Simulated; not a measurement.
# LiNi2O6Cl, r2SCAN: a self-consistent calculation at fixed positions

Program: an electronic-structure code (development build), plane waves with its own PAW datasets. The cell is a known structure type with other elements put in, at an estimated volume. It was generated, and needn't be a real material.

## Input

Lengths are in Å, energies in eV and positions fractional. Keys for the starting density, mixing and convergence are left out.

```yaml
crystal:
  lattice:
    - [5.03086903, 0.0, 0.0]
    - [-2.51543401, 4.35686379, 0.0]
    - [0.0, 0.0, 7.05963941]
  atoms:
    - { symbol: Li, position: [0.0, 0.0, 0.0] }
    - { symbol: Ni, position: [0.3333, 0.6667, 0.0] }
    - { symbol: Ni, position: [0.6667, 0.3333, 0.0] }
    - { symbol: O, position: [0.0, 0.63615, 0.1334] }
    - { symbol: O, position: [0.36385, 0.36385, 0.1334] }
    - { symbol: O, position: [0.63615, 0.0, 0.1334] }
    - { symbol: O, position: [0.36385, 0.0, 0.8666] }
    - { symbol: O, position: [0.63615, 0.63615, 0.8666] }
    - { symbol: O, position: [0.0, 0.36385, 0.8666] }
    - { symbol: Cl, position: [0.0, 0.0, 0.5] }
kpoints:
  mp_grid: { grid: [4, 4, 3], shift: [0.0, 0.0, 0.0] }
magnetization:
  spin_polarized: false
scf:
  occupations: { method: fermi_dirac }
  lower_state_search: "off"
hamiltonian:
  pseudopotentials: { kind: paw }
  xc: r2scan
basis:
  ecutwfc: 500
```

## Result

- Free energy: -16378.1386 eV per cell, -1637.8139 eV per atom (its zero depends on the PAW datasets)
- Energy extrapolated to zero smearing: -16377.8957 eV per cell
- Valence electrons: 82
- k-points at the start of the run: 17
- Spin: not polarised

Electrons near each atom are the smooth valence density's integral over a sphere (radii in Å: Li 1.40, Ni 1.38, O 0.95, Cl 1.28). The spheres may overlap, only waves up to 11 Å⁻¹ are summed, and the values aren't ionic charges.

| Atom | Electrons |
|---|---|
| Li 1 | 3.56 |
| Ni 2 | 19.12 |
| Ni 3 | 19.12 |
| O 4 | 5.52 |
| O 5 | 5.51 |
| O 6 | 5.52 |
| O 7 | 5.52 |
| O 8 | 5.51 |
| O 9 | 5.52 |
| Cl 10 | 5.79 |

Long-wave Fourier components of the smooth valence density, as its integral over the cell times exp(-iG·r), in electrons:

| h k l | d, Å | Re | Im |
|---|---|---|---|
| 0 0 1 | 7.060 | 52.7 | 0.00 |
| 0 1 0 | 4.357 | -11.3 | 0.00 |
| 1 0 0 | 4.357 | -11.3 | 0.00 |
| 1 -1 0 | 4.357 | -11.3 | 0.00 |
| 0 1 1 | 3.708 | -18.7 | 0.00 |
| 0 1 -1 | 3.708 | -18.7 | 0.00 |
| 1 0 1 | 3.708 | -18.7 | 0.00 |
| 1 0 -1 | 3.708 | -18.7 | 0.00 |
| 1 -1 1 | 3.708 | -18.7 | 0.00 |
| 1 -1 -1 | 3.708 | -18.7 | 0.00 |
| 0 0 2 | 3.530 | 31.6 | 0.00 |
| 0 1 2 | 2.743 | -7.71 | 0.00 |
| 0 1 -2 | 2.743 | -7.71 | 0.00 |
| 1 0 2 | 2.743 | -7.71 | 0.00 |

This state isn't known to be the ground state.
